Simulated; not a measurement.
# Zr2Rh6, LDA: a self-consistent calculation at fixed positions

Program: an electronic-structure code (development build), plane waves with its own PAW datasets. The cell matches entry 1539035 of the Crystallography Open Database, at 1.002 times its volume per atom.

## Input

Lengths are in Å, energies in eV and positions fractional. Keys for the starting density, mixing and convergence are left out.

```yaml
crystal:
  lattice:
    - [3.92330791, 0.0, 3.92330791]
    - [0.0, 3.92330791, 0.0]
    - [3.92330791, 0.0, -3.92330791]
  atoms:
    - { symbol: Zr, position: [0.0, 0.0, 0.0] }
    - { symbol: Zr, position: [0.5, 0.0, 0.5] }
    - { symbol: Rh, position: [0.25, 0.5, 0.75] }
    - { symbol: Rh, position: [0.75, 0.5, 0.25] }
    - { symbol: Rh, position: [0.0, 0.0, 0.5] }
    - { symbol: Rh, position: [0.5, 0.0, 0.0] }
    - { symbol: Rh, position: [0.25, 0.5, 0.25] }
    - { symbol: Rh, position: [0.75, 0.5, 0.75] }
kpoints:
  mp_grid: { grid: [3, 5, 3], shift: [0.0, 0.5, 0.0] }
magnetization:
  spin_polarized: false
scf:
  occupations: { method: fermi_dirac }
hamiltonian:
  pseudopotentials: { kind: paw }
  xc: lda
basis:
  ecutwfc: 420
```

## Result

- Free energy: -45832.5588 eV per cell, -5729.0699 eV per atom (its zero depends on the PAW datasets)
- Energy extrapolated to zero smearing: -45832.4343 eV per cell
- Valence electrons: 126
- k-points at the start of the run: 9
- Spin: not polarised

Electrons near each atom are the smooth valence density's integral over a sphere (radii in Å: Zr 1.40, Rh 1.40). The spheres may overlap, only waves up to 11 Å⁻¹ are summed, and the values aren't ionic charges.

| Atom | Electrons |
|---|---|
| Zr 1 | 10.30 |
| Zr 2 | 10.30 |
| Rh 3 | 16.43 |
| Rh 4 | 16.43 |
| Rh 5 | 16.43 |
| Rh 6 | 16.43 |
| Rh 7 | 16.43 |
| Rh 8 | 16.43 |

Long-wave Fourier components of the smooth valence density, as its integral over the cell times exp(-iG·r), in electrons:

| h k l | d, Å | Re | Im |
|---|---|---|---|
| 1 0 1 | 3.923 | -10.3 | 0.00 |
| 1 0 -1 | 3.923 | -10.3 | 0.00 |
| 0 1 0 | 3.923 | -10.3 | 0.00 |
| 0 0 2 | 2.774 | -9.22 | 0.00 |
| 1 1 1 | 2.774 | -9.21 | 0.00 |
| 1 1 -1 | 2.774 | -9.21 | 0.00 |
| 1 -1 1 | 2.774 | -9.21 | 0.00 |
| 1 -1 -1 | 2.774 | -9.21 | 0.00 |
| 2 0 0 | 2.774 | -9.22 | 0.00 |
| 0 1 2 | 2.265 | 55.4 | 0.00 |
| 0 1 -2 | 2.265 | 55.4 | 0.00 |
| 2 1 0 | 2.265 | 55.4 | 0.00 |
| 2 -1 0 | 2.265 | 55.4 | 0.00 |
| 2 0 2 | 1.962 | 44.6 | 0.00 |

This state isn't known to be the ground state.
